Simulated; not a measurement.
# Cd2Au6Os8, PBEsol: a self-consistent calculation at fixed positions

Program: an electronic-structure code (development build), plane waves with its own PAW datasets. The cell is a known structure type with other elements put in, at an estimated volume. It was generated, and needn't be a real material.

## Input

Lengths are in Å, energies in eV and positions fractional. Keys for the starting density, mixing and convergence are left out.

```yaml
crystal:
  lattice:
    - [6.380626, 0.0, 0.0]
    - [0.0, 6.380626, 0.0]
    - [0.0, 0.0, 6.380626]
  atoms:
    - { symbol: Cd, position: [0.0, 0.0, 0.0] }
    - { symbol: Cd, position: [0.5, 0.5, 0.5] }
    - { symbol: Au, position: [0.25, 0.0, 0.5] }
    - { symbol: Au, position: [0.5, 0.75, 0.0] }
    - { symbol: Au, position: [0.75, 0.0, 0.5] }
    - { symbol: Au, position: [0.5, 0.25, 0.0] }
    - { symbol: Au, position: [0.0, 0.5, 0.75] }
    - { symbol: Au, position: [0.0, 0.5, 0.25] }
    - { symbol: Os, position: [0.25, 0.25, 0.25] }
    - { symbol: Os, position: [0.25, 0.75, 0.75] }
    - { symbol: Os, position: [0.75, 0.75, 0.25] }
    - { symbol: Os, position: [0.75, 0.25, 0.75] }
    - { symbol: Os, position: [0.75, 0.75, 0.75] }
    - { symbol: Os, position: [0.75, 0.25, 0.25] }
    - { symbol: Os, position: [0.25, 0.25, 0.75] }
    - { symbol: Os, position: [0.25, 0.75, 0.25] }
kpoints:
  mp_grid: { grid: [3, 3, 3], shift: [0.0, 0.0, 0.0] }
magnetization:
  spin_polarized: false
scf:
  occupations: { method: tetrahedron }
  lower_state_search: "off"
hamiltonian:
  pseudopotentials: { kind: paw }
  xc: pbesol
basis:
  ecutwfc: 420
```

## Result

- Free energy: -184374.4397 eV per cell, -11523.4025 eV per atom (its zero depends on the PAW datasets)
- Valence electrons: 282
- k-points at the start of the run: 4
- Spin: not polarised

Electrons near each atom are the smooth valence density's integral over a sphere (radii in Å: Cd 1.40, Au 1.40, Os 1.40). The spheres may overlap, only waves up to 11 Å⁻¹ are summed, and the values aren't ionic charges.

| Atom | Electrons |
|---|---|
| Cd 1 | 19.13 |
| Cd 2 | 19.13 |
| Au 3 | 19.11 |
| Au 4 | 19.11 |
| Au 5 | 19.11 |
| Au 6 | 19.11 |
| Au 7 | 19.11 |
| Au 8 | 19.11 |
| Os 9 | 15.55 |
| Os 10 | 15.55 |
| Os 11 | 15.55 |
| Os 12 | 15.55 |
| Os 13 | 15.55 |
| Os 14 | 15.55 |
| Os 15 | 15.55 |
| Os 16 | 15.55 |

Long-wave Fourier components of the smooth valence density, as its integral over the cell times exp(-iG·r), in electrons:

| h k l | d, Å | Re | Im |
|---|---|---|---|
| 0 1 1 | 4.512 | 2.84 | 0.00 |
| 0 1 -1 | 4.512 | 2.84 | 0.00 |
| 1 0 1 | 4.512 | 2.84 | 0.00 |
| 1 0 -1 | 4.512 | 2.84 | 0.00 |
| 1 1 0 | 4.512 | 2.84 | 0.00 |
| 1 -1 0 | 4.512 | 2.84 | 0.00 |
| 0 0 2 | 3.190 | -24.6 | 0.00 |
| 0 2 0 | 3.190 | -24.6 | 0.00 |
| 2 0 0 | 3.190 | -24.6 | 0.00 |
| 0 1 2 | 2.853 | 44.4 | 0.00 |
| 0 1 -2 | 2.853 | 44.4 | 0.00 |
| 0 2 1 | 2.853 | -44.4 | 0.00 |
| 0 2 -1 | 2.853 | -44.4 | 0.00 |
| 1 0 2 | 2.853 | -44.4 | 0.00 |

This state isn't known to be the ground state.
